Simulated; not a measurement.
# O3LaMn, a composed functional: a self-consistent calculation at fixed positions

Program: an electronic-structure code (development build), plane waves with its own PAW datasets. The cell is a known structure type with other elements put in, at an estimated volume. It was generated, and needn't be a real material.

## Input

Lengths are in Å, energies in eV and positions fractional. Keys for the starting density, mixing and convergence are left out.

```yaml
crystal:
  lattice:
    - [3.91294, 0.0, 0.0]
    - [0.0, 3.91294, 0.0]
    - [0.0, 0.0, 3.91294]
  atoms:
    - { symbol: O, position: [0.5, 0.5, 0.0] }
    - { symbol: O, position: [0.0, 0.5, 0.5] }
    - { symbol: O, position: [0.5, 0.0, 0.5] }
    - { symbol: La, position: [0.0, 0.0, 0.0] }
    - { symbol: Mn, position: [0.5, 0.5, 0.5], spin: 4.5 }
kpoints:
  mp_grid: { grid: [3, 3, 3], shift: [0, 0, 0] }
magnetization:
  spin_polarized: true
scf:
  occupations: { method: gaussian, width: 0.1775 }
hamiltonian:
  pseudopotentials: { kind: paw }
  xc: { exchange: pbesol, correlation: pbesol, exx: { coeff: 0.076 } }
basis:
  ecutwfc: 420
```

## Result

The hybrid ran on the mesh above. Its free energy and density were then corrected to a 5×5×5 mesh, by adding the change that a PBEsol run showed between the two meshes.

- Free energy: -11730.7494 eV per cell, -2346.1499 eV per atom (its zero depends on the PAW datasets)
- Valence electrons: 44
- k-points at the start of the run: 4
- Spin: collinear
- Total spin moment of the cell: about 4.1 μB

Electrons near each atom are the smooth valence density's integral over a sphere (radii in Å: O 0.95, La 1.40, Mn 1.40). The spheres may overlap, only waves up to 11 Å⁻¹ are summed, and the values aren't ionic charges. The spin moments are the program's own, from other spheres that don't overlap.

| Atom | Electrons | Spin moment, μB |
|---|---|---|
| O 1 | 5.70 | 0.03 |
| O 2 | 5.70 | 0.03 |
| O 3 | 5.70 | 0.03 |
| La 4 | 8.05 | 0.02 |
| Mn 5 | 15.44 | 3.26 |

Long-wave Fourier components of the smooth valence density, as its integral over the cell times exp(-iG·r), in electrons:

| h k l | d, Å | Re | Im |
|---|---|---|---|
| 0 0 1 | 3.913 | -11.1 | 0.00 |
| 0 1 0 | 3.913 | -11.1 | 0.00 |
| 1 0 0 | 3.913 | -11.1 | 0.00 |
| 0 1 1 | 2.767 | 8.92 | 0.00 |
| 0 1 -1 | 2.767 | 8.92 | 0.00 |
| 1 0 1 | 2.767 | 8.92 | 0.00 |
| 1 0 -1 | 2.767 | 8.92 | 0.00 |
| 1 1 0 | 2.767 | 8.92 | 0.00 |
| 1 -1 0 | 2.767 | 8.92 | 0.00 |
| 1 1 1 | 2.259 | 4.32 | 0.00 |
| 1 1 -1 | 2.259 | 4.32 | 0.00 |
| 1 -1 1 | 2.259 | 4.32 | 0.00 |
| 1 -1 -1 | 2.259 | 4.32 | 0.00 |
| 0 0 2 | 1.956 | 17.3 | 0.00 |

This state isn't known to be the ground state.
